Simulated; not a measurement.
# ErO6Ba2Be, PBE: a self-consistent calculation at fixed positions

Program: an electronic-structure code (development build), plane waves with its own PAW datasets. The cell is a slab in vacuum. It was generated, and needn't be a real material.

## Input

Lengths are in Å, energies in eV and positions fractional. Keys for the starting density, mixing and convergence are left out.

```yaml
crystal:
  lattice:
    - [5.746361, 0.0, 0.0]
    - [-2.645822, -5.059656, 0.0]
    - [0.0, 0.0, 13.520498]
  atoms:
    - { symbol: Er, position: [0.035957, 0.949448, 0.046276] }
    - { symbol: O, position: [0.848172, 0.126636, 0.134197] }
    - { symbol: O, position: [0.492773, 0.917478, 0.287367] }
    - { symbol: O, position: [0.503154, 0.409279, 0.294559] }
    - { symbol: O, position: [0.826839, 0.571933, 0.133125] }
    - { symbol: O, position: [0.373205, 0.117868, 0.131083] }
    - { symbol: O, position: [0.973442, 0.396633, 0.290366] }
    - { symbol: Ba, position: [0.345524, 0.593335, 0.128244] }
    - { symbol: Ba, position: [0.982584, 0.903907, 0.306276] }
    - { symbol: Be, position: [0.661103, 0.250794, 0.210172] }
kpoints:
  mp_grid: { grid: [4, 4, 1], shift: [0.5, 0.0, 0.0] }
magnetization:
  spin_polarized: false
scf:
  occupations: { method: fermi_dirac }
  lower_state_search: "off"
hamiltonian:
  pseudopotentials: { kind: paw }
  xc: pbe
basis:
  ecutwfc: 420
```

## Result

- Free energy: -27482.3603 eV per cell, -2748.2360 eV per atom (its zero depends on the PAW datasets)
- Energy extrapolated to zero smearing: -27481.9207 eV per cell
- Valence electrons: 80
- k-points at the start of the run: 8
- Spin: not polarised

Electrons near each atom are the smooth valence density's integral over a sphere (radii in Å: Er 1.40, O 0.95, Ba 1.40, Be 1.31). The spheres may overlap, only waves up to 11 Å⁻¹ are summed, and the values aren't ionic charges.

| Atom | Electrons |
|---|---|
| Er 1 | 20.31 |
| O 2 | 5.56 |
| O 3 | 5.38 |
| O 4 | 5.36 |
| O 5 | 5.53 |
| O 6 | 5.61 |
| O 7 | 5.37 |
| Ba 8 | 7.38 |
| Ba 9 | 7.32 |
| Be 10 | 2.58 |

Long-wave Fourier components of the smooth valence density, as its integral over the cell times exp(-iG·r), in electrons:

| h k l | d, Å | Re | Im |
|---|---|---|---|
| 0 0 1 | 13.521 | 31.5 | -54.3 |
| 0 0 2 | 6.760 | -7.84 | -23.3 |
| 1 0 0 | 5.092 | 16.3 | -1.48 |
| 0 1 0 | 5.060 | 16.0 | 2.88 |
| 1 -1 0 | 4.900 | 13.6 | -10.3 |
| 1 0 1 | 4.765 | 16.3 | -7.77 |
| 1 0 -1 | 4.765 | 13.5 | -0.08 |
| 0 1 1 | 4.739 | 13.6 | -0.37 |
| 0 1 -1 | 4.739 | 15.3 | 7.89 |
| 1 -1 1 | 4.606 | 9.29 | -10.7 |
| 1 -1 -1 | 4.606 | 16.5 | -5.52 |
| 0 0 3 | 4.507 | 9.75 | -12.5 |
| 1 0 2 | 4.067 | 12.8 | -12.3 |
| 1 0 -2 | 4.067 | 16.3 | 1.75 |

This state isn't known to be the ground state.
